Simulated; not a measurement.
# F3I6Na2Be2H6, PBE: a self-consistent calculation at fixed positions

Program: an electronic-structure code (development build), plane waves with its own PAW datasets. The cell is a stack of two films. It was generated, and needn't be a real material.

## Input

Lengths are in Å, energies in eV and positions fractional. Keys for the starting density, mixing and convergence are left out.

```yaml
crystal:
  lattice:
    - [3.548009, 0.001308, 0.012123]
    - [0.978463, -3.332331, 0.005554]
    - [0.09857, -0.019377, 28.82449]
  atoms:
    - { symbol: F, position: [0.024428, 0.990907, 0.225151] }
    - { symbol: F, position: [0.922741, 0.033597, 0.483255] }
    - { symbol: F, position: [0.992535, 0.01821, 0.740482] }
    - { symbol: I, position: [0.386698, 0.349186, 0.031229] }
    - { symbol: I, position: [0.268097, 0.428263, 0.298008] }
    - { symbol: I, position: [0.307704, 0.345844, 0.545966] }
    - { symbol: I, position: [0.666179, 0.646489, 0.158866] }
    - { symbol: I, position: [0.604296, 0.673917, 0.418709] }
    - { symbol: I, position: [0.639137, 0.708891, 0.675234] }
    - { symbol: Na, position: [0.338217, 0.753076, 0.862231] }
    - { symbol: Na, position: [0.304199, 0.803798, 0.958474] }
    - { symbol: Be, position: [0.789627, 0.247436, 0.814543] }
    - { symbol: Be, position: [0.849103, 0.22368, 0.909986] }
    - { symbol: H, position: [0.851174, 0.147622, 0.863434] }
    - { symbol: H, position: [0.846934, 0.174833, 0.9559] }
    - { symbol: H, position: [0.83638, 0.684812, 0.818917] }
    - { symbol: H, position: [0.837872, 0.703472, 0.917085] }
    - { symbol: H, position: [0.294061, 0.254307, 0.825243] }
    - { symbol: H, position: [0.306635, 0.200005, 0.917347] }
kpoints:
  mp_grid: { grid: [5, 5, 1], shift: [0.0, 0.5, 0.0] }
magnetization:
  spin_polarized: false
scf:
  occupations: { method: fermi_dirac }
  lower_state_search: "off"
hamiltonian:
  pseudopotentials: { kind: paw }
  xc: pbe
basis:
  ecutwfc: 420
```

## Result

- Free energy: -50744.7748 eV per cell, -2670.7776 eV per atom (its zero depends on the PAW datasets)
- Energy extrapolated to zero smearing: -50744.5387 eV per cell
- Valence electrons: 151
- k-points at the start of the run: 13
- Spin: not polarised

Electrons near each atom are the smooth valence density's integral over a sphere (radii in Å: F 0.96, I 1.40, Na 1.40, Be 1.31, H 0.66). The spheres may overlap, only waves up to 11 Å⁻¹ are summed, and the values aren't ionic charges.

| Atom | Electrons |
|---|---|
| F 1 | 6.53 |
| F 2 | 6.55 |
| F 3 | 6.55 |
| I 4 | 15.06 |
| I 5 | 14.79 |
| I 6 | 14.80 |
| I 7 | 14.79 |
| I 8 | 14.80 |
| I 9 | 14.77 |
| Na 10 | 8.71 |
| Na 11 | 8.83 |
| Be 12 | 1.82 |
| Be 13 | 2.63 |
| H 14 | 0.80 |
| H 15 | 0.73 |
| H 16 | 0.66 |
| H 17 | 0.66 |
| H 18 | 0.65 |
| H 19 | 0.68 |

Long-wave Fourier components of the smooth valence density, as its integral over the cell times exp(-iG·r), in electrons:

| h k l | d, Å | Re | Im |
|---|---|---|---|
| 0 0 1 | 28.824 | -3.03 | -6.85 |
| 0 0 2 | 14.412 | 7.05 | -0.89 |
| 0 0 3 | 9.608 | 1.32 | 3.95 |
| 0 0 4 | 7.206 | 12.4 | 13.6 |
| 0 0 5 | 5.765 | -6.86 | -4.56 |
| 0 0 6 | 4.804 | 17.0 | -13.6 |
| 0 0 7 | 4.118 | 33.4 | 2.05 |
| 0 0 8 | 3.603 | -23.3 | -31.8 |
| 1 0 0 | 3.405 | -22.5 | -12.0 |
| 1 0 1 | 3.384 | -5.37 | -8.23 |
| 1 0 -1 | 3.379 | -2.95 | -11.5 |
| 0 1 0 | 3.333 | -16.8 | 15.4 |
| 1 0 2 | 3.318 | -1.25 | -9.69 |
| 0 1 1 | 3.311 | -3.02 | 17.5 |

This state isn't known to be the ground state.
